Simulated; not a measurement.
# Nb2P2, r2SCAN: a self-consistent calculation at fixed positions

Program: an electronic-structure code (development build), plane waves with its own PAW datasets. The cell is disordered. It was generated, and needn't be a real material.

## Input

Lengths are in Å, energies in eV and positions fractional. Keys for the starting density, mixing and convergence are left out.

```yaml
crystal:
  lattice:
    - [4.550311, -0.535556, -1.000561]
    - [-0.786397, 4.053237, -0.942268]
    - [-0.534396, -0.014216, 4.217747]
  atoms:
    - { symbol: Nb, position: [0.117845, 0.464169, 0.852692] }
    - { symbol: Nb, position: [0.375789, 0.008839, 0.520347] }
    - { symbol: P, position: [0.646007, 0.557748, 0.388846] }
    - { symbol: P, position: [0.849363, 0.913365, 0.978028] }
kpoints:
  mp_grid: { grid: [4, 5, 5], shift: [0.0, 0.0, 0.5] }
magnetization:
  spin_polarized: false
scf:
  occupations: { method: fermi_dirac }
  lower_state_search: "off"
hamiltonian:
  pseudopotentials: { kind: paw }
  xc: r2scan
basis:
  ecutwfc: 500
```

## Result

- Free energy: -10645.4283 eV per cell, -2661.3571 eV per atom (its zero depends on the PAW datasets)
- Energy extrapolated to zero smearing: -10645.3750 eV per cell
- Valence electrons: 36
- k-points at the start of the run: 51
- Spin: not polarised

Electrons near each atom are the smooth valence density's integral over a sphere (radii in Å: Nb 1.40, P 1.39). The spheres may overlap, only waves up to 11 Å⁻¹ are summed, and the values aren't ionic charges.

| Atom | Electrons |
|---|---|
| Nb 1 | 11.32 |
| Nb 2 | 11.31 |
| P 3 | 4.70 |
| P 4 | 4.72 |

Long-wave Fourier components of the smooth valence density, as its integral over the cell times exp(-iG·r), in electrons:

| h k l | d, Å | Re | Im |
|---|---|---|---|
| 1 0 0 | 4.167 | 0.18 | -7.71 |
| 0 1 0 | 3.910 | -0.01 | -0.04 |
| 0 0 1 | 3.814 | -2.70 | 6.50 |
| 1 0 -1 | 3.633 | 5.91 | -2.40 |
| 1 -1 0 | 3.493 | -5.66 | 0.32 |
| 0 1 -1 | 3.281 | -10.1 | 3.24 |
| 1 1 -1 | 2.663 | 3.91 | 12.7 |
| 1 -1 -1 | 2.660 | 6.01 | 11.9 |
| 1 -1 1 | 2.500 | -1.41 | 4.06 |
| 1 1 0 | 2.469 | -8.08 | -0.85 |
| 0 1 1 | 2.388 | -5.29 | -2.73 |
| 1 0 1 | 2.378 | 9.97 | 4.46 |
| 2 0 -1 | 2.247 | -2.42 | -6.57 |
| 2 -1 0 | 2.163 | 0.43 | 9.29 |

This state isn't known to be the ground state.
